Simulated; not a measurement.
# Ga4, PBE: a self-consistent calculation at fixed positions

Program: an electronic-structure code (development build), plane waves with its own PAW datasets. The cell is a slab in vacuum. It was generated, and needn't be a real material.

## Input

Lengths are in Å, energies in eV and positions fractional. Keys for the starting density, mixing and convergence are left out.

```yaml
crystal:
  lattice:
    - [2.827644, 0.0, 0.0]
    - [0.187777, -3.380176, 0.0]
    - [0.0, 0.0, 15.679887]
  atoms:
    - { symbol: Ga, position: [0.462799, 0.78285, 0.185696] }
    - { symbol: Ga, position: [0.936965, 0.79328, 0.444061] }
    - { symbol: Ga, position: [0.986995, 0.271431, 0.06448] }
    - { symbol: Ga, position: [0.495774, 0.289717, 0.321301] }
kpoints:
  mp_grid: { grid: [6, 5, 1], shift: [0.0, 0.0, 0.0] }
magnetization:
  spin_polarized: false
scf:
  occupations: { method: fermi_dirac }
  lower_state_search: "off"
hamiltonian:
  pseudopotentials: { kind: paw }
  xc: pbe
basis:
  ecutwfc: 420
```

## Result

- Free energy: -15131.2891 eV per cell, -3782.8223 eV per atom (its zero depends on the PAW datasets)
- Energy extrapolated to zero smearing: -15131.2521 eV per cell
- Valence electrons: 52
- k-points at the start of the run: 16
- Spin: not polarised

Electrons near each atom are the smooth valence density's integral over a sphere (radii in Å: Ga 1.40). The spheres may overlap, only waves up to 11 Å⁻¹ are summed, and the values aren't ionic charges.

| Atom | Electrons |
|---|---|
| Ga 1 | 11.88 |
| Ga 2 | 11.72 |
| Ga 3 | 11.72 |
| Ga 4 | 11.88 |

Long-wave Fourier components of the smooth valence density, as its integral over the cell times exp(-iG·r), in electrons:

| h k l | d, Å | Re | Im |
|---|---|---|---|
| 0 0 1 | 15.680 | -0.76 | -32.7 |
| 0 0 2 | 7.840 | 1.63 | -0.24 |
| 0 0 3 | 5.227 | -1.21 | -13.8 |
| 0 0 4 | 3.920 | -1.55 | 0.12 |
| 0 1 0 | 3.380 | 0.89 | -0.17 |
| 0 1 1 | 3.304 | -2.09 | -9.62 |
| 0 1 -1 | 3.304 | -1.47 | -9.52 |
| 0 0 5 | 3.136 | -1.28 | -7.73 |
| 0 1 2 | 3.104 | 2.30 | -0.82 |
| 0 1 -2 | 3.104 | 0.00 | 0.47 |
| 0 1 3 | 2.838 | -7.28 | -24.3 |
| 0 1 -3 | 2.838 | -3.46 | -22.7 |
| 1 0 0 | 2.823 | -0.56 | 1.80 |
| 1 0 1 | 2.779 | 0.24 | 6.23 |

This state isn't known to be the ground state.
